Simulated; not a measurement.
# Ni2Cr4O8, a composed functional: a self-consistent calculation at fixed positions

Program: an electronic-structure code (development build), plane waves with its own PAW datasets. The cell is a known structure type with other elements put in, then strained and with its atoms displaced. It was generated, and needn't be a real material.

## Input

Lengths are in Å, energies in eV and positions fractional. Keys for the starting density, mixing and convergence are left out.

```yaml
crystal:
  lattice:
    - [2.975756, 0.03911, -0.019459]
    - [1.423334, -4.52259, 0.012839]
    - [0.065797, 0.046239, -9.34365]
  atoms:
    - { symbol: Ni, position: [0.040035, 0.751432, 0.764904] }
    - { symbol: Ni, position: [0.858282, 0.20333, 0.245745] }
    - { symbol: Cr, position: [0.352995, 0.281385, 0.934581] }
    - { symbol: Cr, position: [0.606827, 0.763759, 0.433269] }
    - { symbol: Cr, position: [0.651204, 0.729147, 0.089223] }
    - { symbol: Cr, position: [0.378497, 0.273712, 0.587543] }
    - { symbol: O, position: [0.988345, 0.967829, 0.994801] }
    - { symbol: O, position: [0.00546, 0.008992, 0.501155] }
    - { symbol: O, position: [0.463773, 0.072875, 0.763631] }
    - { symbol: O, position: [0.55077, 0.926097, 0.267033] }
    - { symbol: O, position: [0.307616, 0.48933, 0.372492] }
    - { symbol: O, position: [0.748008, 0.519426, 0.85836] }
    - { symbol: O, position: [0.68377, 0.52635, 0.607822] }
    - { symbol: O, position: [0.29961, 0.490873, 0.126293] }
kpoints:
  mp_grid: { grid: [6, 4, 2], shift: [0.5, 0.5, 0.0] }
magnetization:
  spin_polarized: false
scf:
  occupations: { method: fermi_dirac }
  lower_state_search: "off"
hamiltonian:
  pseudopotentials: { kind: paw }
  xc:
    exchange: { pbe: { weight: 1.0, kappa: 0.615, mu: 0.1051 } }
    correlation: pbe
basis:
  ecutwfc: 420
```

## Result

- Free energy: -29389.0636 eV per cell, -2099.2188 eV per atom (its zero depends on the PAW datasets)
- Energy extrapolated to zero smearing: -29388.7656 eV per cell
- Valence electrons: 140
- k-points at the start of the run: 24
- Spin: not polarised

Electrons near each atom are the smooth valence density's integral over a sphere (radii in Å: Ni 1.38, Cr 1.40, O 0.95). The spheres may overlap, only waves up to 11 Å⁻¹ are summed, and the values aren't ionic charges.

| Atom | Electrons |
|---|---|
| Ni 1 | 18.00 |
| Ni 2 | 17.84 |
| Cr 3 | 14.21 |
| Cr 4 | 14.92 |
| Cr 5 | 14.56 |
| Cr 6 | 14.55 |
| O 7 | 5.65 |
| O 8 | 5.70 |
| O 9 | 5.70 |
| O 10 | 5.83 |
| O 11 | 5.63 |
| O 12 | 5.69 |
| O 13 | 5.77 |
| O 14 | 5.74 |

Long-wave Fourier components of the smooth valence density, as the integral over the cell of the density times exp(-iG·r), in electrons:

| h k l | d, Å | Re | Im |
|---|---|---|---|
| 0 0 1 | 9.343 | 1.09 | -0.20 |
| 0 0 2 | 4.671 | -5.50 | 0.82 |
| 0 1 0 | 4.541 | -0.83 | 2.49 |
| 0 1 -1 | 4.099 | 4.53 | 5.46 |
| 0 1 1 | 4.069 | -8.54 | -4.82 |
| 0 1 -2 | 3.272 | -1.56 | -3.06 |
| 0 1 2 | 3.240 | -8.23 | 3.41 |
| 0 0 3 | 3.114 | -6.67 | 0.80 |
| 1 0 0 | 2.850 | -7.27 | 7.18 |
| 1 1 0 | 2.804 | -5.14 | 10.1 |
| 1 0 1 | 2.738 | 21.7 | 4.97 |
| 1 0 -1 | 2.714 | -10.8 | -5.72 |
| 1 1 1 | 2.693 | -21.0 | -5.00 |
| 1 1 -1 | 2.679 | 17.9 | 12.7 |

This state isn't known to be the ground state. Spin polarisation was switched off, and a magnetic state may lie much lower.
